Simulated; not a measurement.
# Bi2Fe2O6, a composed functional +U: a self-consistent calculation at fixed positions

Program: an electronic-structure code (development build), plane waves with its own PAW datasets. The cell matches entry 2102912 of the Crystallography Open Database, at 1.043 times its volume per atom.

## Input

Lengths are in Å, energies in eV and positions fractional. Keys for the starting density, mixing and convergence are left out.

```yaml
crystal:
  lattice:
    - [2.8353558, 1.63699122, 4.70433566]
    - [-2.8353558, 1.63699122, 4.70433566]
    - [0.0, -3.27398244, 4.70433566]
  atoms:
    - { symbol: Bi, position: [0.0, 0.0, 0.0] }
    - { symbol: Bi, position: [0.5, 0.5, 0.5] }
    - { symbol: Fe, position: [0.22083, 0.22083, 0.22083] }
    - { symbol: Fe, position: [0.72083, 0.72083, 0.72083] }
    - { symbol: O, position: [0.40086, 0.52216, 0.93496] }
    - { symbol: O, position: [0.93496, 0.40086, 0.52216] }
    - { symbol: O, position: [0.52216, 0.93496, 0.40086] }
    - { symbol: O, position: [0.43496, 0.02216, 0.90086] }
    - { symbol: O, position: [0.02216, 0.90086, 0.43496] }
    - { symbol: O, position: [0.90086, 0.43496, 0.02216] }
kpoints:
  mp_grid: { grid: [4, 4, 4], shift: [0.0, 0.0, 0.0] }
magnetization:
  spin_polarized: false
scf:
  occupations: { method: fermi_dirac }
  lower_state_search: "off"
hamiltonian:
  pseudopotentials: { kind: paw }
  xc: { exchange: rpbe, correlation: none }
  hubbard:
    projectors: all-electron-ortho-atomic
    sites: [{ species: Fe, l: d, u_eff: 1.29 }]
basis:
  ecutwfc: 420
```

## Result

- Free energy: -36813.9151 eV per cell, -3681.3915 eV per atom (its zero depends on the PAW datasets)
- Energy extrapolated to zero smearing: -36813.7639 eV per cell
- Valence electrons: 98
- k-points at the start of the run: 13
- Spin: not polarised

Electrons near each atom are the smooth valence density's integral over a sphere (radii in Å: Bi 1.40, Fe 1.40, O 0.95). The spheres may overlap, only waves up to 11 Å⁻¹ are summed, and the values aren't ionic charges.

| Atom | Electrons |
|---|---|
| Bi 1 | 12.57 |
| Bi 2 | 12.57 |
| Fe 3 | 15.86 |
| Fe 4 | 15.86 |
| O 5 | 5.63 |
| O 6 | 5.63 |
| O 7 | 5.63 |
| O 8 | 5.63 |
| O 9 | 5.63 |
| O 10 | 5.63 |

Eigenvalues of the Hubbard occupation matrices (for one spin):

- Fe 3 3d: 0.28 0.28 0.87 0.87 0.90
- Fe 4 3d: 0.28 0.28 0.87 0.87 0.90

Long-wave Fourier components of the smooth valence density, as its integral over the cell times exp(-iG·r), in electrons:

| h k l | d, Å | Re | Im |
|---|---|---|---|
| 0 1 1 | 4.031 | -10.2 | -16.0 |
| 1 0 1 | 4.031 | -10.2 | -16.0 |
| 1 1 0 | 4.031 | -10.2 | -16.0 |
| 2 1 1 | 2.865 | 26.8 | 8.56 |
| 1 1 2 | 2.865 | 26.8 | 8.56 |
| 1 2 1 | 2.865 | 26.8 | 8.56 |
| 0 1 -1 | 2.835 | 27.1 | 0.00 |
| 1 0 -1 | 2.835 | 27.1 | 0.00 |
| 1 -1 0 | 2.835 | 27.1 | 0.00 |
| 2 0 1 | 2.428 | -8.47 | 6.76 |
| 0 1 2 | 2.428 | -8.47 | 6.76 |
| 0 2 1 | 2.428 | 8.47 | -6.76 |
| 1 0 2 | 2.428 | 8.47 | -6.76 |
| 1 2 0 | 2.428 | -8.47 | 6.76 |

This state isn't known to be the ground state.
